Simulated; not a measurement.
# Na2Al2H8, r2SCAN: a self-consistent calculation at fixed positions

Program: an electronic-structure code (development build), plane waves with its own PAW datasets. The cell is strained, with displaced atoms. It was generated, and needn't be a real material.

## Input

Lengths are in Å, energies in eV and positions fractional. Keys for the starting density, mixing and convergence are left out.

```yaml
crystal:
  lattice:
    - [-0.12323, 4.941693, -0.032475]
    - [4.883506, -0.12323, 0.052723]
    - [2.322503, 2.444732, -5.194605]
  atoms:
    - { symbol: Na, position: [0.372908, 0.136432, 0.746591] }
    - { symbol: Na, position: [0.587255, 0.828091, 0.285894] }
    - { symbol: Al, position: [0.816197, 0.615348, 0.775404] }
    - { symbol: Al, position: [0.147248, 0.395582, 0.243527] }
    - { symbol: H, position: [0.643657, 0.272337, 0.92844] }
    - { symbol: H, position: [0.817766, 0.468349, 0.384917] }
    - { symbol: H, position: [0.964831, 0.796981, 0.917293] }
    - { symbol: H, position: [0.254487, 0.079691, 0.433226] }
    - { symbol: H, position: [0.359731, 0.688528, 0.083119] }
    - { symbol: H, position: [0.17611, 0.611454, 0.537191] }
    - { symbol: H, position: [0.063669, 0.223964, 0.07568] }
    - { symbol: H, position: [0.716774, 0.863425, 0.591062] }
kpoints:
  mp_grid: { grid: [4, 4, 4], shift: [0.0, 0.5, 0.5] }
magnetization:
  spin_polarized: false
scf:
  occupations: { method: fermi_dirac }
  lower_state_search: "off"
hamiltonian:
  pseudopotentials: { kind: paw }
  xc: r2scan
basis:
  ecutwfc: 500
```

## Result

- Free energy: -4186.8915 eV per cell, -348.9076 eV per atom (its zero depends on the PAW datasets)
- Energy extrapolated to zero smearing: -4186.8915 eV per cell
- Valence electrons: 32
- k-points at the start of the run: 32
- Spin: not polarised

Electrons near each atom are the smooth valence density's integral over a sphere (radii in Å: Na 1.40, Al 1.40, H 0.66). The spheres may overlap, only waves up to 11 Å⁻¹ are summed, and the values aren't ionic charges.

| Atom | Electrons |
|---|---|
| Na 1 | 8.28 |
| Na 2 | 8.35 |
| Al 3 | 2.33 |
| Al 4 | 2.45 |
| H 5 | 0.72 |
| H 6 | 0.72 |
| H 7 | 0.68 |
| H 8 | 0.66 |
| H 9 | 0.77 |
| H 10 | 0.68 |
| H 11 | 0.70 |
| H 12 | 0.72 |

Long-wave Fourier components of the smooth valence density, as the integral over the cell of the density times exp(-iG·r), in electrons:

| h k l | d, Å | Re | Im |
|---|---|---|---|
| 0 0 1 | 5.204 | -1.59 | -0.15 |
| 1 0 1 | 4.482 | 7.67 | 0.14 |
| 0 1 0 | 4.454 | 6.21 | 1.58 |
| 1 0 0 | 4.439 | -9.12 | -1.50 |
| 0 1 1 | 4.381 | 8.64 | 0.13 |
| 1 -1 0 | 3.560 | 0.78 | -0.27 |
| 1 1 1 | 3.386 | -2.21 | -0.02 |
| 1 -1 1 | 2.973 | 14.1 | -0.47 |
| 1 -1 -1 | 2.905 | -13.6 | -1.48 |
| 0 1 -1 | 2.856 | -10.1 | -3.59 |
| 1 0 2 | 2.855 | 6.76 | -0.98 |
| 1 1 0 | 2.846 | -12.6 | -3.08 |
| 1 1 2 | 2.830 | 14.0 | 0.95 |
| 1 0 -1 | 2.822 | -5.11 | -1.21 |

This state isn't known to be the ground state.
